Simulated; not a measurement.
# Sr2S8La2, PBE: a self-consistent calculation at fixed positions

Program: an electronic-structure code (development build), plane waves with its own PAW datasets. The cell is a known structure type with other elements put in, then strained and with its atoms displaced. It was generated, and needn't be a real material.

## Input

Lengths are in Å, energies in eV and positions fractional. Keys for the starting density, mixing and convergence are left out.

```yaml
crystal:
  lattice:
    - [-1.636427, 0.129389, 7.412959]
    - [6.481324, 0.196431, -0.167033]
    - [2.618956, 6.367842, 3.774962]
  atoms:
    - { symbol: Sr, position: [0.367027, 0.604312, 0.265855] }
    - { symbol: Sr, position: [0.632843, 0.370618, 0.732207] }
    - { symbol: S, position: [0.361551, 0.635427, 0.868469] }
    - { symbol: S, position: [0.749342, 0.991571, 0.889751] }
    - { symbol: S, position: [0.635645, 0.355092, 0.126051] }
    - { symbol: S, position: [0.226767, 0.005043, 0.132373] }
    - { symbol: S, position: [0.948972, 0.36812, 0.339412] }
    - { symbol: S, position: [0.692975, 0.769741, 0.348295] }
    - { symbol: S, position: [0.054411, 0.647318, 0.646018] }
    - { symbol: S, position: [0.307517, 0.206734, 0.645836] }
    - { symbol: La, position: [0.996128, 0.734705, 0.006663] }
    - { symbol: La, position: [0.013764, 0.243438, 0.00116] }
kpoints:
  mp_grid: { grid: [3, 4, 3], shift: [0.5, 0.0, 0.0] }
magnetization:
  spin_polarized: false
scf:
  occupations: { method: fermi_dirac }
  lower_state_search: "off"
hamiltonian:
  pseudopotentials: { kind: paw }
  xc: pbe
basis:
  ecutwfc: 420
```

## Result

- Free energy: -26816.7325 eV per cell, -2234.7277 eV per atom (its zero depends on the PAW datasets)
- Energy extrapolated to zero smearing: -26816.5144 eV per cell
- Valence electrons: 90
- k-points at the start of the run: 19
- Spin: not polarised

Electrons near each atom are the smooth valence density's integral over a sphere (radii in Å: Sr 1.40, S 1.32, La 1.40). The spheres may overlap, only waves up to 11 Å⁻¹ are summed, and the values aren't ionic charges.

| Atom | Electrons |
|---|---|
| Sr 1 | 8.11 |
| Sr 2 | 8.10 |
| S 3 | 5.21 |
| S 4 | 5.20 |
| S 5 | 5.16 |
| S 6 | 5.21 |
| S 7 | 5.25 |
| S 8 | 5.21 |
| S 9 | 5.13 |
| S 10 | 5.21 |
| La 11 | 8.40 |
| La 12 | 8.38 |

Long-wave Fourier components of the smooth valence density, as its integral over the cell times exp(-iG·r), in electrons:

| h k l | d, Å | Re | Im |
|---|---|---|---|
| 1 0 1 | 6.472 | 7.79 | -0.96 |
| 1 0 0 | 6.192 | 6.13 | -0.62 |
| 0 0 1 | 6.190 | 17.4 | -1.17 |
| 0 1 1 | 5.770 | 12.2 | 0.76 |
| 1 -1 0 | 5.479 | -0.16 | -0.85 |
| 0 1 0 | 5.446 | -12.2 | -0.55 |
| 1 1 1 | 4.291 | -1.57 | 0.63 |
| 1 -1 -1 | 4.155 | -8.10 | 2.31 |
| 1 -1 1 | 4.053 | 7.78 | -0.22 |
| 2 0 1 | 3.681 | 10.4 | -1.57 |
| 1 0 2 | 3.680 | 8.56 | -0.65 |
| 1 1 2 | 3.664 | -8.92 | -0.09 |
| 0 1 2 | 3.568 | 1.43 | -0.21 |
| 1 0 -1 | 3.525 | 8.20 | 1.03 |

This state isn't known to be the ground state.
